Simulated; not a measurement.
# Rb3F9V3, a composed functional: a self-consistent calculation at fixed positions

Program: an electronic-structure code (development build), plane waves with its own PAW datasets. The cell is a slab in vacuum. It was generated, and needn't be a real material.

## Input

Lengths are in Å, energies in eV and positions fractional. Keys for the starting density, mixing and convergence are left out.

```yaml
crystal:
  lattice:
    - [4.307212, 0.0, 0.0]
    - [0.484243, 5.87135, 0.0]
    - [0.0, 0.0, 24.91763401]
  atoms:
    - { symbol: Rb, position: [0.950961, 0.398111, 0.40309038] }
    - { symbol: Rb, position: [0.909303, 0.874632, 0.53146643] }
    - { symbol: Rb, position: [0.901428, 0.377967, 0.64447222] }
    - { symbol: F, position: [0.984893, 0.876038, 0.40804939] }
    - { symbol: F, position: [0.96119, 0.308935, 0.53554864] }
    - { symbol: F, position: [0.819384, 0.849513, 0.64929494] }
    - { symbol: F, position: [0.470262, 0.084443, 0.34112388] }
    - { symbol: F, position: [0.44222, 0.584158, 0.4631261] }
    - { symbol: F, position: [0.388679, 0.142204, 0.58924818] }
    - { symbol: F, position: [0.49281, 0.619854, 0.35269555] }
    - { symbol: F, position: [0.414387, 0.155234, 0.46762951] }
    - { symbol: F, position: [0.383784, 0.62066, 0.59483088] }
    - { symbol: V, position: [0.440785, 0.866197, 0.41586789] }
    - { symbol: V, position: [0.385017, 0.405835, 0.52568384] }
    - { symbol: V, position: [0.378905, 0.85346, 0.65887612] }
kpoints:
  mp_grid: { grid: [4, 3, 1], shift: [0.5, 0.0, 0.0] }
magnetization:
  spin_polarized: false
scf:
  occupations: { method: fermi_dirac }
  lower_state_search: "off"
hamiltonian:
  pseudopotentials: { kind: paw }
  xc:
    exchange: { pbe: { weight: 1.0, kappa: 0.894, mu: 0.1882 } }
    correlation: { pbe: { weight: 1.0, beta: 0.0374 } }
efield:
  axis: 3
  dipole_correction: true
basis:
  ecutwfc: 420
```

## Result

- Free energy: -25787.0127 eV per cell, -1719.1342 eV per atom (its zero depends on the PAW datasets)
- Energy extrapolated to zero smearing: -25786.5479 eV per cell
- Valence electrons: 129
- k-points at the start of the run: 6
- Spin: not polarised

Electrons near each atom are the smooth valence density's integral over a sphere (radii in Å: Rb 1.40, F 0.96, V 1.40). The spheres may overlap, only waves up to 11 Å⁻¹ are summed, and the values aren't ionic charges.

| Atom | Electrons |
|---|---|
| Rb 1 | 7.48 |
| Rb 2 | 7.49 |
| Rb 3 | 7.49 |
| F 4 | 6.67 |
| F 5 | 6.71 |
| F 6 | 6.71 |
| F 7 | 6.55 |
| F 8 | 6.75 |
| F 9 | 6.68 |
| F 10 | 6.60 |
| F 11 | 6.70 |
| F 12 | 6.70 |
| V 13 | 11.96 |
| V 14 | 12.33 |
| V 15 | 11.95 |

Long-wave Fourier components of the smooth valence density, as its integral over the cell times exp(-iG·r), in electrons:

| h k l | d, Å | Re | Im |
|---|---|---|---|
| 0 0 1 | 24.918 | -102 | 6.47 |
| 0 0 2 | 12.459 | 41.6 | -5.14 |
| 0 0 3 | 8.306 | 11.1 | -2.99 |
| 0 0 4 | 6.229 | -27.4 | 9.39 |
| 0 1 0 | 5.871 | 3.65 | 9.06 |
| 0 1 1 | 5.715 | -1.42 | -3.57 |
| 0 1 -1 | 5.715 | 1.85 | -3.12 |
| 0 1 2 | 5.311 | -10.9 | -6.32 |
| 0 1 -2 | 5.311 | -5.35 | -11.9 |
| 0 0 5 | 4.984 | 11.8 | -6.94 |
| 0 1 3 | 4.794 | 25.1 | 11.1 |
| 0 1 -3 | 4.794 | 0.70 | 25.8 |
| 1 0 0 | 4.293 | -27.0 | -16.3 |
| 0 1 4 | 4.273 | -29.9 | -7.43 |

This state isn't known to be the ground state.
